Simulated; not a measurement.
# Ho4F12, PBE: a self-consistent calculation at fixed positions

Program: an electronic-structure code (development build), plane waves with its own PAW datasets. The cell matches entry 1530593 of the Crystallography Open Database, at 1.047 times its volume per atom.

## Input

Lengths are in Å, energies in eV and positions fractional. Keys for the starting density, mixing and convergence are left out.

```yaml
crystal:
  lattice:
    - [6.50277, 0.0, 0.0]
    - [0.0, 6.981034, 0.0]
    - [0.0, 0.0, 4.446538]
  atoms:
    - { symbol: Ho, position: [0.367, 0.25, 0.059] }
    - { symbol: Ho, position: [0.133, 0.75, 0.559] }
    - { symbol: Ho, position: [0.867, 0.25, 0.441] }
    - { symbol: Ho, position: [0.633, 0.75, 0.941] }
    - { symbol: F, position: [0.525, 0.25, 0.584] }
    - { symbol: F, position: [0.975, 0.75, 0.084] }
    - { symbol: F, position: [0.025, 0.25, 0.916] }
    - { symbol: F, position: [0.475, 0.75, 0.416] }
    - { symbol: F, position: [0.166, 0.066, 0.377] }
    - { symbol: F, position: [0.334, 0.934, 0.877] }
    - { symbol: F, position: [0.666, 0.434, 0.123] }
    - { symbol: F, position: [0.834, 0.566, 0.623] }
    - { symbol: F, position: [0.834, 0.934, 0.623] }
    - { symbol: F, position: [0.666, 0.066, 0.123] }
    - { symbol: F, position: [0.334, 0.566, 0.877] }
    - { symbol: F, position: [0.166, 0.434, 0.377] }
kpoints:
  mp_grid: { grid: [3, 3, 4], shift: [0.5, 0.5, 0.0] }
magnetization:
  spin_polarized: false
scf:
  occupations: { method: fermi_dirac }
  lower_state_search: "off"
hamiltonian:
  pseudopotentials: { kind: paw }
  xc: pbe
basis:
  ecutwfc: 420
```

## Result

- Free energy: -54993.6828 eV per cell, -3437.1052 eV per atom (its zero depends on the PAW datasets)
- Energy extrapolated to zero smearing: -54992.1549 eV per cell
- Valence electrons: 168
- k-points at the start of the run: 12
- Spin: not polarised

Electrons near each atom are the smooth valence density's integral over a sphere (radii in Å: Ho 1.40, F 0.96). The spheres may overlap, only waves up to 11 Å⁻¹ are summed, and the values aren't ionic charges.

| Atom | Electrons |
|---|---|
| Ho 1 | 18.75 |
| Ho 2 | 18.75 |
| Ho 3 | 18.75 |
| Ho 4 | 18.75 |
| F 5 | 6.71 |
| F 6 | 6.71 |
| F 7 | 6.71 |
| F 8 | 6.71 |
| F 9 | 6.73 |
| F 10 | 6.73 |
| F 11 | 6.73 |
| F 12 | 6.73 |
| F 13 | 6.73 |
| F 14 | 6.73 |
| F 15 | 6.73 |
| F 16 | 6.73 |

Long-wave Fourier components of the smooth valence density, as its integral over the cell times exp(-iG·r), in electrons:

| h k l | d, Å | Re | Im |
|---|---|---|---|
| 0 1 1 | 3.750 | -23.5 | 0.00 |
| 0 1 -1 | 3.750 | 23.5 | 0.00 |
| 1 0 1 | 3.671 | -34.5 | 0.00 |
| 1 0 -1 | 3.671 | -34.5 | 0.00 |
| 0 2 0 | 3.490 | -50.5 | 0.00 |
| 2 0 0 | 3.251 | -6.35 | 0.00 |
| 1 1 1 | 3.249 | -30.8 | 0.00 |
| 1 1 -1 | 3.249 | -30.8 | 0.00 |
| 1 -1 1 | 3.249 | 30.8 | 0.00 |
| 1 -1 -1 | 3.249 | 30.8 | 0.00 |
| 2 1 0 | 2.947 | 30.7 | 0.00 |
| 2 -1 0 | 2.947 | -30.7 | 0.00 |
| 2 0 1 | 2.625 | -4.00 | 0.00 |
| 2 0 -1 | 2.625 | 4.00 | 0.00 |

This state isn't known to be the ground state.
